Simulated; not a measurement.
# F2S4, PBEsol: a self-consistent calculation at fixed positions

Program: an electronic-structure code (development build), plane waves with its own PAW datasets. The cell is a known structure type with other elements put in, then strained and with its atoms displaced. It was generated, and needn't be a real material.

## Input

Lengths are in Å, energies in eV and positions fractional. Keys for the starting density, mixing and convergence are left out.

```yaml
crystal:
  lattice:
    - [1.553593, 2.71417, 0.024566]
    - [-1.552666, 2.713635, 0.044458]
    - [-0.078194, 0.156647, 12.047537]
  atoms:
    - { symbol: F, position: [0.321536, 0.308299, 0.252942] }
    - { symbol: F, position: [0.657819, 0.686588, 0.758789] }
    - { symbol: S, position: [0.340493, 0.276162, 0.614808] }
    - { symbol: S, position: [0.661209, 0.708526, 0.118927] }
    - { symbol: S, position: [0.366126, 0.290346, 0.877921] }
    - { symbol: S, position: [0.704823, 0.682918, 0.375536] }
kpoints:
  mp_grid: { grid: [7, 7, 2], shift: [0.5, 0.5, 0.0] }
magnetization:
  spin_polarized: false
scf:
  occupations: { method: cold, width: 0.1292 }
  lower_state_search: "off"
hamiltonian:
  pseudopotentials: { kind: paw }
  xc: pbesol
basis:
  ecutwfc: 420
```

## Result

- Free energy: -5129.0600 eV per cell, -854.8433 eV per atom (its zero depends on the PAW datasets)
- Energy extrapolated to zero smearing: -5129.0577 eV per cell
- Valence electrons: 38
- k-points at the start of the run: 50
- Spin: not polarised

Electrons near each atom are the smooth valence density's integral over a sphere (radii in Å: F 0.96, S 1.32). The spheres may overlap, only waves up to 11 Å⁻¹ are summed, and the values aren't ionic charges.

| Atom | Electrons |
|---|---|
| F 1 | 6.55 |
| F 2 | 6.55 |
| S 3 | 4.70 |
| S 4 | 4.72 |
| S 5 | 4.71 |
| S 6 | 4.73 |

Long-wave Fourier components of the smooth valence density, as its integral over the cell times exp(-iG·r), in electrons:

| h k l | d, Å | Re | Im |
|---|---|---|---|
| 0 0 1 | 12.044 | 0.21 | -0.18 |
| 0 0 2 | 6.022 | -11.8 | 0.96 |
| 0 0 3 | 4.015 | -0.75 | 0.34 |
| 0 0 4 | 3.011 | 0.93 | -2.32 |
| 1 1 0 | 2.713 | -11.6 | -0.27 |
| 1 0 0 | 2.696 | -8.81 | 0.13 |
| 0 1 0 | 2.695 | -5.83 | -0.20 |
| 1 1 1 | 2.662 | 4.31 | 0.56 |
| 0 1 1 | 2.643 | -4.28 | 0.74 |
| 1 1 -1 | 2.632 | -3.81 | -1.11 |
| 1 0 1 | 2.632 | -4.88 | -0.60 |
| 1 0 -1 | 2.630 | 3.70 | 1.40 |
| 0 1 -1 | 2.617 | 4.36 | 0.37 |
| 1 1 2 | 2.498 | 5.46 | 0.37 |

This state isn't known to be the ground state.
